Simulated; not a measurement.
# Zr10Sn6, PBE: a self-consistent calculation at fixed positions

Program: an electronic-structure code (development build), plane waves with its own PAW datasets. The cell is a known structure type with other elements put in, at an estimated volume. It was generated, and needn't be a real material.

## Input

Lengths are in Å, energies in eV and positions fractional. Keys for the starting density, mixing and convergence are left out.

```yaml
crystal:
  lattice:
    - [8.19217, 0.0, 0.0]
    - [-4.096085, 7.094628, 0.0]
    - [0.0, 0.0, 5.685021]
  atoms:
    - { symbol: Zr, position: [0.3333, 0.6667, 0.0] }
    - { symbol: Zr, position: [0.6666, 0.3333, 0.5] }
    - { symbol: Zr, position: [0.6667, 0.3333, 0.0] }
    - { symbol: Zr, position: [0.3334, 0.6667, 0.5] }
    - { symbol: Sn, position: [0.6, 0.0, 0.25] }
    - { symbol: Sn, position: [0.6, 0.6, 0.75] }
    - { symbol: Sn, position: [0.0, 0.6, 0.25] }
    - { symbol: Sn, position: [0.4, 0.0, 0.75] }
    - { symbol: Sn, position: [0.4, 0.4, 0.25] }
    - { symbol: Sn, position: [0.0, 0.4, 0.75] }
    - { symbol: Zr, position: [0.23, 0.0, 0.25] }
    - { symbol: Zr, position: [0.23, 0.23, 0.75] }
    - { symbol: Zr, position: [0.0, 0.23, 0.25] }
    - { symbol: Zr, position: [0.77, 0.0, 0.75] }
    - { symbol: Zr, position: [0.77, 0.77, 0.25] }
    - { symbol: Zr, position: [0.0, 0.77, 0.75] }
kpoints:
  mp_grid: { grid: [3, 3, 3], shift: [0.0, 0.0, 0.0] }
magnetization:
  spin_polarized: false
scf:
  occupations: { method: fermi_dirac, width: 0.0391 }
  lower_state_search: "off"
hamiltonian:
  pseudopotentials: { kind: paw }
  xc: pbe
basis:
  ecutwfc: 420
```

## Result

- Free energy: -77990.7591 eV per cell, -4874.4224 eV per atom (its zero depends on the PAW datasets)
- Energy extrapolated to zero smearing: -77990.7168 eV per cell
- Valence electrons: 204
- k-points at the start of the run: 10
- Spin: not polarised

Electrons near each atom are the smooth valence density's integral over a sphere (radii in Å: Zr 1.40, Sn 1.40). The spheres may overlap, only waves up to 11 Å⁻¹ are summed, and the values aren't ionic charges.

| Atom | Electrons |
|---|---|
| Zr 1 | 10.32 |
| Zr 2 | 10.32 |
| Zr 3 | 10.32 |
| Zr 4 | 10.32 |
| Sn 5 | 12.67 |
| Sn 6 | 12.67 |
| Sn 7 | 12.67 |
| Sn 8 | 12.67 |
| Sn 9 | 12.67 |
| Sn 10 | 12.67 |
| Zr 11 | 10.03 |
| Zr 12 | 10.03 |
| Zr 13 | 10.03 |
| Zr 14 | 10.03 |
| Zr 15 | 10.03 |
| Zr 16 | 10.03 |

Long-wave Fourier components of the smooth valence density, as its integral over the cell times exp(-iG·r), in electrons:

| h k l | d, Å | Re | Im |
|---|---|---|---|
| 0 1 0 | 7.095 | -10.3 | 0.00 |
| 1 0 0 | 7.095 | -10.3 | 0.00 |
| 1 -1 0 | 7.095 | -10.3 | 0.00 |
| 1 1 0 | 4.096 | -6.04 | 0.00 |
| 1 -2 0 | 4.096 | -6.04 | 0.00 |
| 2 -1 0 | 4.096 | -6.04 | 0.00 |
| 0 2 0 | 3.547 | 2.53 | 0.00 |
| 2 0 0 | 3.547 | 2.55 | 0.00 |
| 2 -2 0 | 3.547 | 2.55 | 0.00 |
| 1 1 1 | 3.323 | 15.0 | 0.00 |
| 1 1 -1 | 3.323 | -15.0 | 0.00 |
| 1 -2 1 | 3.323 | 15.0 | 0.00 |
| 1 -2 -1 | 3.323 | -15.0 | 0.00 |
| 2 -1 1 | 3.323 | -15.0 | 0.00 |

This state isn't known to be the ground state.
